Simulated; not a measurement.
# Hg2Pd2, a composed functional +U: a self-consistent calculation at fixed positions

Program: an electronic-structure code (development build), plane waves with its own PAW datasets. The cell is strained, with displaced atoms. It was generated, and needn't be a real material.

## Input

Lengths are in Å, energies in eV and positions fractional. Keys for the starting density, mixing and convergence are left out.

```yaml
crystal:
  lattice:
    - [6.098389, 0.093064, -0.013795]
    - [0.046532, 3.088674, -0.027432]
    - [-0.008438, -0.03356, 3.777693]
  atoms:
    - { symbol: Hg, position: [0.004409, 0.004106, 0.988085] }
    - { symbol: Hg, position: [0.499365, 0.001596, 0.997791] }
    - { symbol: Pd, position: [0.248262, 0.49792, 0.50263] }
    - { symbol: Pd, position: [0.748463, 0.487112, 0.504609] }
kpoints:
  mp_grid: { grid: [3, 6, 5], shift: [0.0, 0.5, 0.5] }
magnetization:
  spin_polarized: false
scf:
  occupations: { method: fermi_dirac }
  lower_state_search: "off"
hamiltonian:
  pseudopotentials: { kind: paw }
  xc:
    exchange: { pbe: { weight: 1.0, kappa: 1.143, mu: 0.1781 } }
    correlation: pbesol
  hubbard:
    projectors: all-electron-ortho-atomic
    sites: [{ species: Pd, l: d, u: 1.41, j: 0.51 }]
basis:
  ecutwfc: 420
```

## Result

- Free energy: -41440.4519 eV per cell, -10360.1130 eV per atom (its zero depends on the PAW datasets)
- Energy extrapolated to zero smearing: -41440.4266 eV per cell
- Valence electrons: 76
- k-points at the start of the run: 45
- Spin: not polarised

Electrons near each atom are the smooth valence density's integral over a sphere (radii in Å: Hg 1.40, Pd 1.40). The spheres may overlap, only waves up to 11 Å⁻¹ are summed, and the values aren't ionic charges.

| Atom | Electrons |
|---|---|
| Hg 1 | 18.66 |
| Hg 2 | 18.66 |
| Pd 3 | 17.24 |
| Pd 4 | 17.22 |

Eigenvalues of the Hubbard occupation matrices (for one spin):

- Pd 3 4d: 0.95 0.96 0.97 0.97 0.98
- Pd 4 4d: 0.95 0.96 0.97 0.97 0.98

Long-wave Fourier components of the smooth valence density, as its integral over the cell times exp(-iG·r), in electrons:

| h k l | d, Å | Re | Im |
|---|---|---|---|
| 1 0 0 | 6.096 | 0.01 | -0.56 |
| 0 0 1 | 3.777 | 2.07 | 1.92 |
| 1 0 -1 | 3.217 | 0.07 | -1.21 |
| 1 0 1 | 3.205 | -0.18 | 0.39 |
| 0 1 0 | 3.087 | 1.72 | -1.59 |
| 2 0 0 | 3.048 | 1.64 | -1.09 |
| 1 1 0 | 2.788 | 0.72 | -0.51 |
| 1 -1 0 | 2.721 | -0.74 | -0.16 |
| 0 1 -1 | 2.411 | 38.9 | 0.08 |
| 2 0 -1 | 2.377 | 38.2 | -0.53 |
| 0 1 1 | 2.370 | 38.2 | 0.97 |
| 2 0 1 | 2.367 | 38.1 | 0.36 |
| 1 1 -1 | 2.263 | -0.77 | -1.06 |
| 1 1 1 | 2.224 | -0.47 | 0.11 |

This state isn't known to be the ground state.
